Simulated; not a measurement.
# Zn4Ba, PBE: a self-consistent calculation at fixed positions

Program: an electronic-structure code (development build), plane waves with its own PAW datasets. The cell is a known structure type with other elements put in, then strained and with its atoms displaced. It was generated, and needn't be a real material.

## Input

Lengths are in Å, energies in eV and positions fractional. Keys for the starting density, mixing and convergence are left out.

```yaml
crystal:
  lattice:
    - [-0.027881, 4.273248, 0.006012]
    - [4.245092, -0.027881, -0.028954]
    - [2.142925, 2.115558, -5.00498]
  atoms:
    - { symbol: Zn, position: [0.762077, 0.254615, 0.506309] }
    - { symbol: Zn, position: [0.239417, 0.744339, 0.494949] }
    - { symbol: Zn, position: [0.362913, 0.365752, 0.252243] }
    - { symbol: Zn, position: [0.627113, 0.611531, 0.752035] }
    - { symbol: Ba, position: [0.001888, 0.035387, 0.001145] }
kpoints:
  mp_grid: { grid: [5, 5, 4], shift: [0.5, 0.0, 0.0] }
magnetization:
  spin_polarized: false
scf:
  occupations: { method: fermi_dirac, width: 0.0239 }
  lower_state_search: "off"
hamiltonian:
  pseudopotentials: { kind: paw }
  xc: pbe
basis:
  ecutwfc: 420
```

## Result

- Free energy: -19225.5793 eV per cell, -3845.1159 eV per atom (its zero depends on the PAW datasets)
- Energy extrapolated to zero smearing: -19225.5765 eV per cell
- Valence electrons: 58
- k-points at the start of the run: 51
- Spin: not polarised

Electrons near each atom are the smooth valence density's integral over a sphere (radii in Å: Zn 1.40, Ba 1.40). The spheres may overlap, only waves up to 11 Å⁻¹ are summed, and the values aren't ionic charges.

| Atom | Electrons |
|---|---|
| Zn 1 | 11.52 |
| Zn 2 | 11.52 |
| Zn 3 | 11.61 |
| Zn 4 | 11.60 |
| Ba 5 | 7.53 |

Long-wave Fourier components of the smooth valence density, as its integral over the cell times exp(-iG·r), in electrons:

| h k l | d, Å | Re | Im |
|---|---|---|---|
| 0 0 1 | 4.993 | -14.2 | 0.03 |
| 1 0 0 | 3.932 | -6.45 | -0.48 |
| 0 1 1 | 3.926 | -7.05 | -1.96 |
| 1 0 1 | 3.925 | -11.1 | -0.34 |
| 0 1 0 | 3.887 | -9.33 | -2.12 |
| 1 -1 0 | 3.031 | 3.41 | 0.17 |
| 1 1 1 | 2.992 | 3.42 | 0.80 |
| 0 1 2 | 2.637 | 12.0 | -0.07 |
| 1 0 -1 | 2.629 | 13.5 | 0.51 |
| 1 0 2 | 2.623 | 15.2 | -0.04 |
| 1 -1 -1 | 2.605 | 17.0 | 0.49 |
| 0 1 -1 | 2.602 | 13.1 | 0.41 |
| 1 -1 1 | 2.578 | 18.6 | 0.26 |
| 1 1 2 | 2.575 | 17.9 | -0.70 |

This state isn't known to be the ground state.
